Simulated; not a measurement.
# Sb2Te4Ni4, PBE: a self-consistent calculation at fixed positions

Program: an electronic-structure code (development build), plane waves with its own PAW datasets. The cell is a slab in vacuum. It was generated, and needn't be a real material.

## Input

Lengths are in Å, energies in eV and positions fractional. Keys for the starting density, mixing and convergence are left out.

```yaml
crystal:
  lattice:
    - [15.640298, 0.0, 0.0]
    - [0.008296, 3.924811, 0.0]
    - [0.0, 0.0, 13.913627]
  atoms:
    - { symbol: Sb, position: [0.249693, 0.1108, 0.119645], spin: 0.0 }
    - { symbol: Sb, position: [0.758111, 0.596945, 0.029047], spin: 0.0 }
    - { symbol: Te, position: [0.579287, 0.065417, 0.116925], spin: 0.0 }
    - { symbol: Te, position: [0.092063, 0.594756, 0.043708], spin: 0.0 }
    - { symbol: Te, position: [0.913052, 0.100146, 0.118795], spin: 0.0 }
    - { symbol: Te, position: [0.421834, 0.61139, 0.029738], spin: 0.0 }
    - { symbol: Ni, position: [0.164341, 0.600401, 0.198011], spin: 2.0 }
    - { symbol: Ni, position: [0.669841, 0.620178, 0.215011], spin: 2.0 }
    - { symbol: Ni, position: [0.335322, 0.585443, 0.208259], spin: -2.0 }
    - { symbol: Ni, position: [0.830229, 0.618442, 0.200644], spin: -2.0 }
kpoints:
  mp_grid: { grid: [2, 5, 1], shift: [0.0, 0.5, 0.0] }
magnetization:
  spin_polarized: true
scf:
  occupations: { method: gaussian, width: 0.1452 }
hamiltonian:
  pseudopotentials: { kind: paw }
  xc: pbe
basis:
  ecutwfc: 420
```

## Result

- Free energy: -64240.5805 eV per cell, -6424.0581 eV per atom (its zero depends on the PAW datasets)
- Energy extrapolated to zero smearing: -64240.5310 eV per cell
- Valence electrons: 166
- k-points at the start of the run: 6
- Spin: collinear
- Total spin moment of the cell: about -0.6 μB

Electrons near each atom are the smooth valence density's integral over a sphere (radii in Å: Sb 1.40, Te 1.40, Ni 1.38). The spheres may overlap, only waves up to 11 Å⁻¹ are summed, and the values aren't ionic charges. The spin moments are the program's own, from other spheres that don't overlap.

| Atom | Electrons | Spin moment, μB |
|---|---|---|
| Sb 1 | 13.03 | 0.00 |
| Sb 2 | 12.82 | 0.00 |
| Te 3 | 13.90 | 0.00 |
| Te 4 | 13.99 | 0.00 |
| Te 5 | 13.98 | 0.00 |
| Te 6 | 13.88 | -0.06 |
| Ni 7 | 17.45 | 0.01 |
| Ni 8 | 17.16 | 0.04 |
| Ni 9 | 17.19 | -0.50 |
| Ni 10 | 17.36 | 0.01 |

Long-wave Fourier components of the smooth valence density, as its integral over the cell times exp(-iG·r), in electrons:

| h k l | d, Å | Re | Im |
|---|---|---|---|
| 1 0 0 | 15.640 | -0.26 | 0.18 |
| 0 0 1 | 13.914 | 97.6 | -109 |
| 1 0 1 | 10.396 | 1.07 | -1.69 |
| 1 0 -1 | 10.396 | 0.38 | -0.37 |
| 2 0 0 | 7.820 | -33.2 | 0.77 |
| 0 0 2 | 6.957 | -16.0 | -95.0 |
| 2 0 1 | 6.817 | -8.91 | 32.8 |
| 2 0 -1 | 6.817 | -7.64 | -30.6 |
| 1 0 2 | 6.356 | -1.88 | -5.25 |
| 1 0 -2 | 6.356 | 2.13 | 2.26 |
| 3 0 0 | 5.213 | -7.23 | -2.79 |
| 2 0 2 | 5.198 | 27.4 | 16.6 |
| 2 0 -2 | 5.198 | 28.6 | -14.3 |
| 3 0 1 | 4.882 | 5.58 | -7.79 |

This state isn't known to be the ground state.
